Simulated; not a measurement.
# O6ReMnBa2, r2SCAN: a self-consistent calculation at fixed positions

Program: an electronic-structure code (development build), plane waves with its own PAW datasets. The cell is a known structure type with other elements put in, then strained and with its atoms displaced. It was generated, and needn't be a real material.

## Input

Lengths are in Å, energies in eV and positions fractional. Keys for the starting density, mixing and convergence are left out.

```yaml
crystal:
  lattice:
    - [-0.044246, 3.914318, 3.975024]
    - [4.162292, -0.081294, 4.012072]
    - [4.115856, 3.904929, -0.034857]
  atoms:
    - { symbol: O, position: [0.735659, 0.227541, 0.259593] }
    - { symbol: O, position: [0.26189, 0.741056, 0.278431] }
    - { symbol: O, position: [0.246956, 0.747809, 0.746603] }
    - { symbol: O, position: [0.742266, 0.252317, 0.746097] }
    - { symbol: O, position: [0.257651, 0.243399, 0.738618] }
    - { symbol: O, position: [0.75112, 0.75279, 0.244351] }
    - { symbol: Re, position: [0.986317, 0.011905, 0.01035] }
    - { symbol: Mn, position: [0.473178, 0.513424, 0.511145] }
    - { symbol: Ba, position: [0.235334, 0.259916, 0.272107] }
    - { symbol: Ba, position: [0.757127, 0.752496, 0.748951] }
kpoints:
  mp_grid: { grid: [4, 4, 4], shift: [0.5, 0.5, 0.0] }
magnetization:
  spin_polarized: false
scf:
  occupations: { method: gaussian, width: 0.2497 }
  lower_state_search: "off"
hamiltonian:
  pseudopotentials: { kind: paw }
  xc: r2scan
basis:
  ecutwfc: 500
```

## Result

- Free energy: -30131.5687 eV per cell, -3013.1569 eV per atom (its zero depends on the PAW datasets)
- Energy extrapolated to zero smearing: -30131.4832 eV per cell
- Valence electrons: 86
- k-points at the start of the run: 32
- Spin: not polarised

Electrons near each atom are the smooth valence density's integral over a sphere (radii in Å: O 0.95, Re 1.40, Mn 1.40, Ba 1.40). The spheres may overlap, only waves up to 11 Å⁻¹ are summed, and the values aren't ionic charges.

| Atom | Electrons |
|---|---|
| O 1 | 5.73 |
| O 2 | 5.75 |
| O 3 | 5.69 |
| O 4 | 5.71 |
| O 5 | 5.72 |
| O 6 | 5.71 |
| Re 7 | 13.89 |
| Mn 8 | 15.42 |
| Ba 9 | 7.42 |
| Ba 10 | 7.42 |

Long-wave Fourier components of the smooth valence density, as its integral over the cell times exp(-iG·r), in electrons:

| h k l | d, Å | Re | Im |
|---|---|---|---|
| 0 1 0 | 4.727 | -0.95 | 0.32 |
| 1 0 0 | 4.667 | -1.62 | -1.15 |
| 0 0 1 | 4.656 | -3.93 | 0.34 |
| 1 1 1 | 4.600 | -1.49 | -0.55 |
| 0 1 1 | 4.160 | 21.8 | -2.69 |
| 1 1 0 | 4.011 | 21.7 | 2.88 |
| 1 0 1 | 3.949 | 22.0 | 3.35 |
| 1 -1 0 | 2.897 | 14.9 | 4.37 |
| 1 2 1 | 2.888 | 15.3 | -5.00 |
| 1 0 -1 | 2.887 | 14.9 | 4.77 |
| 0 1 -1 | 2.840 | 15.0 | 0.30 |
| 1 1 2 | 2.833 | 15.0 | -1.15 |
| 2 1 1 | 2.789 | 14.4 | 3.74 |
| 0 2 1 | 2.508 | -1.82 | 0.62 |

This state isn't known to be the ground state.
